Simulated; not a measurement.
# In2Br6, PBE: a self-consistent calculation at fixed positions

Program: an electronic-structure code (development build), plane waves with its own PAW datasets. The cell is strained, with displaced atoms. It was generated, and needn't be a real material.

## Input

Lengths are in Å, energies in eV and positions fractional. Keys for the starting density, mixing and convergence are left out.

```yaml
crystal:
  lattice:
    - [6.753847, 0.014133, 0.138386]
    - [3.364546, -5.64166, 0.024368]
    - [2.062827, -0.043712, -6.387493]
  atoms:
    - { symbol: In, position: [0.162688, 0.659906, 0.997303] }
    - { symbol: In, position: [0.858996, 0.292199, 0.987626] }
    - { symbol: Br, position: [0.216379, 0.00542, 0.769842] }
    - { symbol: Br, position: [0.7654, 0.99241, 0.235693] }
    - { symbol: Br, position: [0.945419, 0.636625, 0.728113] }
    - { symbol: Br, position: [0.413294, 0.666943, 0.252457] }
    - { symbol: Br, position: [0.075539, 0.327838, 0.240878] }
    - { symbol: Br, position: [0.588135, 0.339083, 0.760893] }
kpoints:
  mp_grid: { grid: [3, 3, 3], shift: [0.5, 0.5, 0.5] }
magnetization:
  spin_polarized: false
scf:
  occupations: { method: fermi_dirac }
  lower_state_search: "off"
hamiltonian:
  pseudopotentials: { kind: paw }
  xc: pbe
basis:
  ecutwfc: 420
```

## Result

- Free energy: -27900.6898 eV per cell, -3487.5862 eV per atom (its zero depends on the PAW datasets)
- Energy extrapolated to zero smearing: -27900.6898 eV per cell
- Valence electrons: 68
- k-points at the start of the run: 14
- Spin: not polarised

Electrons near each atom are the smooth valence density's integral over a sphere (radii in Å: In 1.40, Br 1.40). The spheres may overlap, only waves up to 11 Å⁻¹ are summed, and the values aren't ionic charges.

| Atom | Electrons |
|---|---|
| In 1 | 11.33 |
| In 2 | 11.50 |
| Br 3 | 6.19 |
| Br 4 | 6.10 |
| Br 5 | 6.05 |
| Br 6 | 6.03 |
| Br 7 | 6.07 |
| Br 8 | 6.09 |

Long-wave Fourier components of the smooth valence density, as the integral over the cell of the density times exp(-iG·r), in electrons:

| h k l | d, Å | Re | Im |
|---|---|---|---|
| 0 0 1 | 6.428 | 23.3 | 0.91 |
| 0 1 0 | 5.648 | -9.38 | -1.75 |
| 1 0 0 | 5.635 | 14.6 | -1.35 |
| 1 1 0 | 5.593 | 12.5 | 0.34 |
| 1 1 1 | 4.885 | 11.3 | 1.35 |
| 1 0 1 | 4.864 | 11.2 | 0.35 |
| 0 1 1 | 4.276 | -5.00 | -3.38 |
| 0 1 -1 | 4.211 | -7.60 | -0.89 |
| 1 0 -1 | 3.804 | 9.74 | -2.16 |
| 1 1 -1 | 3.768 | 9.15 | -0.47 |
| 2 1 1 | 3.295 | 15.7 | 1.10 |
| 1 -1 0 | 3.267 | -15.3 | 3.71 |
| 1 2 0 | 3.242 | -15.0 | -3.53 |
| 2 1 0 | 3.235 | -3.23 | -0.23 |

This state isn't known to be the ground state.
